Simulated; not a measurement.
# Cl8K2, PBE: a self-consistent calculation at fixed positions

Program: an electronic-structure code (development build), plane waves with its own PAW datasets. The cell is a known structure type with other elements put in, at an estimated volume. It was generated, and needn't be a real material.

## Input

Lengths are in Å, energies in eV and positions fractional. Keys for the starting density, mixing and convergence are left out.

```yaml
crystal:
  lattice:
    - [-4.345397, 4.345397, 3.880615]
    - [4.345397, -4.345397, 3.880615]
    - [4.345397, 4.345397, -3.880615]
  atoms:
    - { symbol: Cl, position: [0.352, 0.795, 0.557] }
    - { symbol: Cl, position: [0.795, 0.738, 0.443] }
    - { symbol: Cl, position: [0.738, 0.795, 0.943] }
    - { symbol: Cl, position: [0.795, 0.352, 0.057] }
    - { symbol: Cl, position: [0.648, 0.205, 0.443] }
    - { symbol: Cl, position: [0.205, 0.648, 0.943] }
    - { symbol: Cl, position: [0.262, 0.205, 0.057] }
    - { symbol: Cl, position: [0.205, 0.262, 0.557] }
    - { symbol: K, position: [0.125, 0.875, 0.25] }
    - { symbol: K, position: [0.875, 0.125, 0.75] }
kpoints:
  mp_grid: { grid: [3, 3, 3], shift: [0.5, 0.5, 0.5] }
magnetization:
  spin_polarized: false
scf:
  occupations: { method: fermi_dirac, width: 0.0242 }
  lower_state_search: "off"
hamiltonian:
  pseudopotentials: { kind: paw }
  xc: pbe
basis:
  ecutwfc: 420
```

## Result

- Free energy: -11711.3932 eV per cell, -1171.1393 eV per atom (its zero depends on the PAW datasets)
- Energy extrapolated to zero smearing: -11711.3584 eV per cell
- Valence electrons: 74
- k-points at the start of the run: 6
- Spin: not polarised

Electrons near each atom are the smooth valence density's integral over a sphere (radii in Å: Cl 1.28, K 1.40). The spheres may overlap, only waves up to 11 Å⁻¹ are summed, and the values aren't ionic charges.

| Atom | Electrons |
|---|---|
| Cl 1 | 5.95 |
| Cl 2 | 5.95 |
| Cl 3 | 5.95 |
| Cl 4 | 5.95 |
| Cl 5 | 5.95 |
| Cl 6 | 5.95 |
| Cl 7 | 5.95 |
| Cl 8 | 5.95 |
| K 9 | 7.98 |
| K 10 | 7.98 |

Long-wave Fourier components of the smooth valence density, as its integral over the cell times exp(-iG·r), in electrons:

| h k l | d, Å | Re | Im |
|---|---|---|---|
| 0 1 0 | 5.789 | 9.09 | 0.00 |
| 0 1 -1 | 5.789 | -9.09 | 0.00 |
| 1 0 0 | 5.789 | 9.09 | 0.00 |
| 1 0 -1 | 5.789 | 9.09 | 0.00 |
| 1 -1 1 | 4.345 | -17.8 | 0.00 |
| 1 -1 -1 | 4.345 | 17.8 | 0.00 |
| 0 1 1 | 3.475 | -0.88 | 0.00 |
| 0 1 -2 | 3.475 | 0.88 | 0.00 |
| 1 0 1 | 3.475 | 0.88 | 0.00 |
| 1 0 -2 | 3.475 | 0.88 | 0.00 |
| 1 -2 0 | 3.475 | 0.88 | 0.00 |
| 1 -2 1 | 3.475 | 0.88 | 0.00 |
| 2 -1 0 | 3.475 | 0.88 | 0.00 |
| 2 -1 -1 | 3.475 | -0.88 | 0.00 |

This state isn't known to be the ground state.
